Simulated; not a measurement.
# PbGeS4Li2, PBE: a self-consistent calculation at fixed positions

Program: an electronic-structure code (development build), plane waves with its own PAW datasets. The cell is strained, with displaced atoms. It was generated, and needn't be a real material.

## Input

Lengths are in Å, energies in eV and positions fractional. Keys for the starting density, mixing and convergence are left out.

```yaml
crystal:
  lattice:
    - [-3.194541, 3.28768, 3.930307]
    - [3.17323, -3.262297, 3.891061]
    - [3.230071, 3.297827, -3.908973]
  atoms:
    - { symbol: Pb, position: [0.98224, 0.965405, 0.992158] }
    - { symbol: Ge, position: [0.504102, 0.50228, 0.00819] }
    - { symbol: S, position: [0.492021, 0.471704, 0.618935] }
    - { symbol: S, position: [0.508251, 0.130918, 0.979548] }
    - { symbol: S, position: [0.869142, 0.845551, 0.40948] }
    - { symbol: S, position: [0.119193, 0.516717, 0.986712] }
    - { symbol: Li, position: [0.760502, 0.250046, 0.528136] }
    - { symbol: Li, position: [0.235494, 0.736098, 0.491486] }
kpoints:
  mp_grid: { grid: [4, 4, 4], shift: [0.0, 0.5, 0.0] }
magnetization:
  spin_polarized: false
scf:
  occupations: { method: fermi_dirac }
  lower_state_search: "off"
hamiltonian:
  pseudopotentials: { kind: paw }
  xc: pbe
basis:
  ecutwfc: 420
```

## Result

- Free energy: -20225.3511 eV per cell, -2528.1689 eV per atom (its zero depends on the PAW datasets)
- Energy extrapolated to zero smearing: -20225.3511 eV per cell
- Valence electrons: 58
- k-points at the start of the run: 32
- Spin: not polarised

Electrons near each atom are the smooth valence density's integral over a sphere (radii in Å: Pb 1.40, Ge 1.40, S 1.32, Li 1.40). The spheres may overlap, only waves up to 11 Å⁻¹ are summed, and the values aren't ionic charges.

| Atom | Electrons |
|---|---|
| Pb 1 | 11.79 |
| Ge 2 | 13.38 |
| S 3 | 5.37 |
| S 4 | 5.41 |
| S 5 | 5.39 |
| S 6 | 5.37 |
| Li 7 | 2.94 |
| Li 8 | 2.92 |

Long-wave Fourier components of the smooth valence density, as its integral over the cell times exp(-iG·r), in electrons:

| h k l | d, Å | Re | Im |
|---|---|---|---|
| 1 0 0 | 5.054 | -3.46 | 1.74 |
| 0 1 -1 | 5.021 | -4.87 | 0.30 |
| 1 0 -1 | 4.968 | -3.58 | -0.05 |
| 0 1 0 | 4.941 | -4.89 | 2.52 |
| 0 0 1 | 4.616 | 19.1 | 1.73 |
| 1 -1 0 | 4.566 | 19.1 | -2.68 |
| 1 1 -1 | 3.911 | 7.87 | 1.75 |
| 1 -1 1 | 3.293 | 12.6 | -1.14 |
| 1 -1 -1 | 3.201 | 12.3 | -0.27 |
| 1 1 0 | 2.985 | 18.8 | 9.44 |
| 1 1 -2 | 2.983 | 19.6 | 11.9 |
| 2 0 -1 | 2.983 | 20.1 | -6.01 |
| 0 2 -1 | 2.958 | 20.2 | -4.70 |
| 1 0 1 | 2.756 | -2.21 | -3.55 |

This state isn't known to be the ground state.
